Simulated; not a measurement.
# B2GdCo2, r2SCAN: a self-consistent calculation at fixed positions

Program: an electronic-structure code (development build), plane waves with its own PAW datasets. The cell matches entry 1510995 of the Crystallography Open Database, at 0.997 times its volume per atom.

## Input

Lengths are in Å, energies in eV and positions fractional. Keys for the starting density, mixing and convergence are left out.

```yaml
crystal:
  lattice:
    - [-1.81204486, 1.81204486, 4.94766164]
    - [1.81204486, -1.81204486, 4.94766164]
    - [1.81204486, 1.81204486, -4.94766164]
  atoms:
    - { symbol: B, position: [0.375, 0.375, 0.0] }
    - { symbol: B, position: [0.625, 0.625, 0.0] }
    - { symbol: Gd, position: [0.0, 0.0, 0.0] }
    - { symbol: Co, position: [0.75, 0.25, 0.5] }
    - { symbol: Co, position: [0.25, 0.75, 0.5] }
kpoints:
  mp_grid: { grid: [5, 5, 7], shift: [0.0, 0.0, 0.5] }
magnetization:
  spin_polarized: false
scf:
  occupations: { method: fermi_dirac }
  lower_state_search: standard
hamiltonian:
  pseudopotentials: { kind: paw }
  xc: r2scan
basis:
  ecutwfc: 500
```

## Result

- Free energy: -19915.4136 eV per cell, -3983.0827 eV per atom (its zero depends on the PAW datasets)
- Energy extrapolated to zero smearing: -19915.2996 eV per cell
- Valence electrons: 58
- k-points at the start of the run: 54
- Spin: not polarised

Electrons near each atom are the smooth valence density's integral over a sphere (radii in Å: B 1.15, Gd 1.40, Co 1.39). The spheres may overlap, only waves up to 11 Å⁻¹ are summed, and the values aren't ionic charges.

| Atom | Electrons |
|---|---|
| B 1 | 2.67 |
| B 2 | 2.67 |
| Gd 3 | 15.94 |
| Co 4 | 17.00 |
| Co 5 | 17.00 |

Long-wave Fourier components of the smooth valence density, as its integral over the cell times exp(-iG·r), in electrons:

| h k l | d, Å | Re | Im |
|---|---|---|---|
| 1 1 -1 | 4.948 | -15.9 | 0.00 |
| 0 1 0 | 3.403 | 9.31 | 0.00 |
| 0 1 -1 | 3.403 | 9.31 | 0.00 |
| 1 0 0 | 3.403 | 9.31 | 0.00 |
| 1 0 -1 | 3.403 | 9.31 | 0.00 |
| 0 0 1 | 2.563 | -12.0 | 0.00 |
| 1 -1 0 | 2.563 | -12.0 | 0.00 |
| 2 2 -2 | 2.474 | 29.2 | 0.00 |
| 1 2 -2 | 2.439 | 9.83 | 0.00 |
| 1 2 -1 | 2.439 | 9.83 | 0.00 |
| 2 1 -2 | 2.439 | 9.83 | 0.00 |
| 2 1 -1 | 2.439 | 9.83 | 0.00 |
| 0 2 -1 | 2.276 | 29.1 | 0.00 |
| 1 1 0 | 2.276 | 29.1 | 0.00 |

This state isn't known to be the ground state.
